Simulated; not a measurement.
# Hg6Si2O7WRb2Cl6, PBE: a self-consistent calculation at fixed positions

Program: an electronic-structure code (development build), plane waves with its own PAW datasets. The cell is a stack of two films. It was generated, and needn't be a real material.

## Input

Lengths are in Å, energies in eV and positions fractional. Keys for the starting density, mixing and convergence are left out.

```yaml
crystal:
  lattice:
    - [6.965785, 0.018417, 0.002474]
    - [3.125332, -6.268929, -0.089187]
    - [0.004024, 0.164899, 11.427238]
  atoms:
    - { symbol: Hg, position: [0.007137, 0.668243, 0.06582] }
    - { symbol: Hg, position: [0.797665, 0.477759, 0.122986] }
    - { symbol: Hg, position: [0.844175, 0.996547, 0.305887] }
    - { symbol: Hg, position: [0.647219, 0.819301, 0.380535] }
    - { symbol: Hg, position: [0.120208, 0.334949, 0.389762] }
    - { symbol: Hg, position: [0.336114, 0.522649, 0.31525] }
    - { symbol: Si, position: [0.537922, 0.198793, 0.047467] }
    - { symbol: Si, position: [0.270431, 0.942504, 0.149659] }
    - { symbol: O, position: [0.194756, 0.849883, 0.039292] }
    - { symbol: O, position: [0.603046, 0.305964, 0.152884] }
    - { symbol: O, position: [0.100277, 0.101755, 0.245541] }
    - { symbol: O, position: [0.545455, 0.561321, 0.452264] }
    - { symbol: O, position: [0.895864, 0.226808, 0.462786] }
    - { symbol: O, position: [0.419969, 0.767827, 0.231686] }
    - { symbol: O, position: [0.388802, 0.063843, 0.099054] }
    - { symbol: W, position: [0.439119, 0.78726, 0.736323] }
    - { symbol: Rb, position: [0.76038, 0.139411, 0.861777] }
    - { symbol: Rb, position: [0.098988, 0.462541, 0.625119] }
    - { symbol: Cl, position: [0.600878, 0.463077, 0.624633] }
    - { symbol: Cl, position: [0.282295, 0.635877, 0.862932] }
    - { symbol: Cl, position: [0.24465, 0.134583, 0.86431] }
    - { symbol: Cl, position: [0.58291, 0.949735, 0.620291] }
    - { symbol: Cl, position: [0.119862, 0.940976, 0.623508] }
    - { symbol: Cl, position: [0.724499, 0.642085, 0.863537] }
kpoints:
  mp_grid: { grid: [3, 3, 2], shift: [0.5, 0.5, 0.0] }
magnetization:
  spin_polarized: false
scf:
  occupations: { method: fermi_dirac, width: 0.0244 }
  lower_state_search: "off"
hamiltonian:
  pseudopotentials: { kind: paw }
  xc: pbe
basis:
  ecutwfc: 420
```

## Result

- Free energy: -111519.3469 eV per cell, -4646.6395 eV per atom (its zero depends on the PAW datasets)
- Energy extrapolated to zero smearing: -111519.3446 eV per cell
- Valence electrons: 244
- k-points at the start of the run: 10
- Spin: not polarised

Electrons near each atom are the smooth valence density's integral over a sphere (radii in Å: Hg 1.40, Si 1.40, O 0.95, W 1.40, Rb 1.40, Cl 1.28). The spheres may overlap, only waves up to 11 Å⁻¹ are summed, and the values aren't ionic charges.

| Atom | Electrons |
|---|---|
| Hg 1 | 18.60 |
| Hg 2 | 18.57 |
| Hg 3 | 18.61 |
| Hg 4 | 18.62 |
| Hg 5 | 18.65 |
| Hg 6 | 18.59 |
| Si 7 | 4.78 |
| Si 8 | 8.27 |
| O 9 | 5.77 |
| O 10 | 5.77 |
| O 11 | 5.77 |
| O 12 | 5.43 |
| O 13 | 5.39 |
| O 14 | 5.83 |
| O 15 | 5.92 |
| W 16 | 12.43 |
| Rb 17 | 7.56 |
| Rb 18 | 7.49 |
| Cl 19 | 6.21 |
| Cl 20 | 6.29 |
| Cl 21 | 6.19 |
| Cl 22 | 6.31 |
| Cl 23 | 6.21 |
| Cl 24 | 6.30 |

Long-wave Fourier components of the smooth valence density, as its integral over the cell times exp(-iG·r), in electrons:

| h k l | d, Å | Re | Im |
|---|---|---|---|
| 0 0 1 | 11.424 | -5.74 | -56.4 |
| 0 1 0 | 6.275 | -14.5 | 22.2 |
| 1 0 0 | 6.242 | 2.45 | 3.74 |
| 1 1 0 | 5.934 | -3.76 | -13.4 |
| 0 0 2 | 5.712 | -18.0 | 12.9 |
| 0 1 -1 | 5.568 | 2.12 | 1.21 |
| 1 0 1 | 5.509 | 20.8 | -14.9 |
| 1 0 -1 | 5.447 | 0.65 | 16.6 |
| 0 1 1 | 5.434 | -9.03 | 19.5 |
| 1 1 -1 | 5.298 | -7.78 | 1.70 |
| 1 1 1 | 5.235 | 20.7 | 7.07 |
| 0 1 -2 | 4.286 | -18.7 | -16.0 |
| 1 0 2 | 4.242 | 23.5 | -0.66 |
| 1 0 -2 | 4.186 | 15.8 | 11.8 |

This state isn't known to be the ground state.
